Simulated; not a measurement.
# N2Bi2Ca6, PBE: a self-consistent calculation at fixed positions

Program: an electronic-structure code (development build), plane waves with its own PAW datasets. The cell is strained, with displaced atoms. It was generated, and needn't be a real material.

## Input

Lengths are in Å, energies in eV and positions fractional. Keys for the starting density, mixing and convergence are left out.

```yaml
crystal:
  lattice:
    - [5.040157, -0.007307, -5.019419]
    - [0.089573, 4.883554, 0.09688]
    - [5.152281, 0.186453, 5.131543]
  atoms:
    - { symbol: "N", position: [0.988641, 0.505957, 0.489632] }
    - { symbol: "N", position: [0.499094, 0.493204, 0.998418] }
    - { symbol: Bi, position: [0.007053, 0.993226, 0.988755] }
    - { symbol: Bi, position: [0.505567, 0.985786, 0.504049] }
    - { symbol: Ca, position: [0.25912, 0.492052, 0.756755] }
    - { symbol: Ca, position: [0.745903, 0.509493, 0.258398] }
    - { symbol: Ca, position: [0.01435, 0.025063, 0.50146] }
    - { symbol: Ca, position: [0.513165, 0.992897, 0.987615] }
    - { symbol: Ca, position: [0.2552, 0.500266, 0.248858] }
    - { symbol: Ca, position: [0.759379, 0.520021, 0.73815] }
kpoints:
  mp_grid: { grid: [3, 4, 3], shift: [0.5, 0.5, 0.5] }
magnetization:
  spin_polarized: false
scf:
  occupations: { method: gaussian, width: 0.0916 }
  lower_state_search: "off"
hamiltonian:
  pseudopotentials: { kind: paw }
  xc: pbe
basis:
  ecutwfc: 420
```

## Result

- Free energy: -36472.0650 eV per cell, -3647.2065 eV per atom (its zero depends on the PAW datasets)
- Energy extrapolated to zero smearing: -36472.0650 eV per cell
- Valence electrons: 100
- k-points at the start of the run: 18
- Spin: not polarised

Electrons near each atom are the smooth valence density's integral over a sphere (radii in Å: N 1.02, Bi 1.40, Ca 1.40). The spheres may overlap, only waves up to 11 Å⁻¹ are summed, and the values aren't ionic charges.

| Atom | Electrons |
|---|---|
| N 1 | 4.69 |
| N 2 | 4.68 |
| Bi 3 | 12.95 |
| Bi 4 | 12.97 |
| Ca 5 | 8.46 |
| Ca 6 | 8.47 |
| Ca 7 | 8.51 |
| Ca 8 | 8.50 |
| Ca 9 | 8.45 |
| Ca 10 | 8.48 |

Long-wave Fourier components of the smooth valence density, as its integral over the cell times exp(-iG·r), in electrons:

| h k l | d, Å | Re | Im |
|---|---|---|---|
| 0 0 1 | 7.264 | -0.70 | 1.77 |
| 1 0 0 | 7.113 | -0.50 | 0.14 |
| 1 0 1 | 5.093 | -1.16 | -1.22 |
| 1 0 -1 | 5.072 | -1.20 | -1.46 |
| 0 1 0 | 4.879 | -1.40 | 1.70 |
| 0 1 1 | 4.152 | 0.44 | 2.40 |
| 1 -1 0 | 4.027 | 2.10 | 1.08 |
| 1 1 0 | 4.019 | -1.41 | -1.84 |
| 0 1 -1 | 3.955 | 0.73 | -1.43 |
| 0 0 2 | 3.632 | 14.4 | 2.55 |
| 1 1 1 | 3.587 | 14.5 | 2.95 |
| 1 -1 -1 | 3.585 | 14.2 | -0.85 |
| 2 0 0 | 3.557 | 14.0 | -1.48 |
| 1 -1 1 | 3.462 | 13.6 | 0.48 |

This state isn't known to be the ground state.
